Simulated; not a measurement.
# SbFe2Na3O6, PBE: a self-consistent calculation at fixed positions

Program: an electronic-structure code (development build), plane waves with its own PAW datasets. The cell is disordered. It was generated, and needn't be a real material.

## Input

Lengths are in Å, energies in eV and positions fractional. Keys for the starting density, mixing and convergence are left out.

```yaml
crystal:
  lattice:
    - [4.885368, 1.006254, -0.589183]
    - [-0.344256, 5.912474, 1.709787]
    - [-1.650201, 1.072599, 5.737946]
  atoms:
    - { symbol: Sb, position: [0.232135, 0.711516, 0.646928] }
    - { symbol: Fe, position: [0.232859, 0.088744, 0.227216] }
    - { symbol: Fe, position: [0.409978, 0.229933, 0.859476] }
    - { symbol: Na, position: [0.312591, 0.528664, 0.328527] }
    - { symbol: Na, position: [0.672605, 0.733643, 0.05218] }
    - { symbol: Na, position: [0.777099, 0.054378, 0.583096] }
    - { symbol: O, position: [0.967082, 0.310486, 0.302132] }
    - { symbol: O, position: [0.299562, 0.105398, 0.57919] }
    - { symbol: O, position: [0.20505, 0.940824, 0.970041] }
    - { symbol: O, position: [0.814465, 0.424913, 0.606591] }
    - { symbol: O, position: [0.783653, 0.345309, 0.992517] }
    - { symbol: O, position: [0.527805, 0.371242, 0.124493] }
kpoints:
  mp_grid: { grid: [4, 4, 4], shift: [0.5, 0.5, 0.5] }
magnetization:
  spin_polarized: false
scf:
  occupations: { method: fermi_dirac }
  lower_state_search: "off"
hamiltonian:
  pseudopotentials: { kind: paw }
  xc: pbe
basis:
  ecutwfc: 420
```

## Result

- Free energy: -23293.1581 eV per cell, -1941.0965 eV per atom (its zero depends on the PAW datasets)
- Energy extrapolated to zero smearing: -23292.9439 eV per cell
- Valence electrons: 110
- k-points at the start of the run: 32
- Spin: not polarised

Electrons near each atom are the smooth valence density's integral over a sphere (radii in Å: Sb 1.40, Fe 1.40, Na 1.40, O 0.95). The spheres may overlap, only waves up to 11 Å⁻¹ are summed, and the values aren't ionic charges.

| Atom | Electrons |
|---|---|
| Sb 1 | 13.09 |
| Fe 2 | 15.65 |
| Fe 3 | 15.68 |
| Na 4 | 8.62 |
| Na 5 | 8.49 |
| Na 6 | 8.59 |
| O 7 | 5.51 |
| O 8 | 5.58 |
| O 9 | 5.53 |
| O 10 | 5.36 |
| O 11 | 5.46 |
| O 12 | 5.53 |

Long-wave Fourier components of the smooth valence density, as its integral over the cell times exp(-iG·r), in electrons:

| h k l | d, Å | Re | Im |
|---|---|---|---|
| 0 1 0 | 5.249 | 5.29 | -20.2 |
| 0 1 1 | 5.136 | -4.16 | -4.35 |
| 0 0 1 | 4.885 | 4.11 | -0.59 |
| 1 0 0 | 4.497 | -10.9 | -23.0 |
| 1 0 -1 | 4.397 | -9.04 | 9.24 |
| 1 1 0 | 4.089 | 3.82 | -7.14 |
| 1 -1 -1 | 3.684 | 9.10 | -3.64 |
| 1 1 1 | 3.145 | -25.4 | -3.16 |
| 1 1 -1 | 3.125 | 7.44 | -10.3 |
| 0 2 1 | 3.064 | -15.8 | -2.07 |
| 1 -1 0 | 2.992 | 3.19 | -15.6 |
| 0 1 -1 | 2.905 | 3.82 | -6.79 |
| 1 -1 -2 | 2.893 | -4.34 | -6.36 |
| 0 1 2 | 2.847 | 14.1 | 2.74 |

This state isn't known to be the ground state.
